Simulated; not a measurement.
# Yb4Cu4Si4, r2SCAN: a self-consistent calculation at fixed positions

Program: an electronic-structure code (development build), plane waves with its own PAW datasets. The cell is strained, with displaced atoms. It was generated, and needn't be a real material.

## Input

Lengths are in Å, energies in eV and positions fractional. Keys for the starting density, mixing and convergence are left out.

```yaml
crystal:
  lattice:
    - [6.321257, 3.63481, 0.054623]
    - [-2.128204, 3.671388, -0.047807]
    - [0.088665, -0.044378, 7.270929]
  atoms:
    - { symbol: Yb, position: [0.017766, 0.007961, 0.992141] }
    - { symbol: Yb, position: [0.495736, 0.501678, 0.001493] }
    - { symbol: Yb, position: [0.009795, 0.001467, 0.500893] }
    - { symbol: Yb, position: [0.501408, 0.479662, 0.507814] }
    - { symbol: Cu, position: [0.186633, 0.484745, 0.254748] }
    - { symbol: Cu, position: [0.672134, 0.988836, 0.267669] }
    - { symbol: Cu, position: [0.340587, 0.019328, 0.760426] }
    - { symbol: Cu, position: [0.841549, 0.516212, 0.731878] }
    - { symbol: Si, position: [0.162044, 0.503107, 0.7398] }
    - { symbol: Si, position: [0.664227, 0.001144, 0.735775] }
    - { symbol: Si, position: [0.334519, 0.001602, 0.255618] }
    - { symbol: Si, position: [0.8417, 0.50944, 0.24059] }
kpoints:
  mp_grid: { grid: [3, 4, 3], shift: [0.5, 0.0, 0.0] }
magnetization:
  spin_polarized: false
scf:
  occupations: { method: fermi_dirac }
  lower_state_search: standard
hamiltonian:
  pseudopotentials: { kind: paw }
  xc: r2scan
basis:
  ecutwfc: 500
```

## Result

- Free energy: -84310.9760 eV per cell, -7025.9147 eV per atom (its zero depends on the PAW datasets)
- Energy extrapolated to zero smearing: -84310.6591 eV per cell
- Valence electrons: 188
- k-points at the start of the run: 19
- Spin: not polarised

Electrons near each atom are the smooth valence density's integral over a sphere (radii in Å: Yb 1.40, Cu 1.40, Si 1.40). The spheres may overlap, only waves up to 11 Å⁻¹ are summed, and the values aren't ionic charges.

| Atom | Electrons |
|---|---|
| Yb 1 | 22.04 |
| Yb 2 | 22.02 |
| Yb 3 | 22.05 |
| Yb 4 | 22.05 |
| Cu 5 | 18.78 |
| Cu 6 | 18.69 |
| Cu 7 | 18.77 |
| Cu 8 | 18.75 |
| Si 9 | 3.47 |
| Si 10 | 3.41 |
| Si 11 | 3.47 |
| Si 12 | 3.35 |

Long-wave Fourier components of the smooth valence density, as its integral over the cell times exp(-iG·r), in electrons:

| h k l | d, Å | Re | Im |
|---|---|---|---|
| 1 0 0 | 7.291 | -1.40 | -5.06 |
| 0 0 1 | 7.269 | -3.86 | 2.05 |
| 1 0 1 | 5.187 | -1.55 | -3.75 |
| 1 0 -1 | 5.110 | -0.32 | -7.08 |
| 0 1 0 | 4.243 | 0.14 | -4.03 |
| 0 1 -1 | 3.701 | 0.97 | 1.07 |
| 1 -1 0 | 3.672 | 43.9 | -2.75 |
| 1 1 0 | 3.662 | 32.9 | 1.17 |
| 2 0 0 | 3.646 | 36.1 | -1.23 |
| 0 0 2 | 3.635 | 3.60 | 1.73 |
| 0 1 1 | 3.629 | 1.24 | 1.73 |
| 1 -1 1 | 3.314 | 52.2 | 0.02 |
| 1 1 -1 | 3.286 | -43.3 | -2.65 |
| 2 0 1 | 3.278 | -44.3 | 8.95 |

This state isn't known to be the ground state.
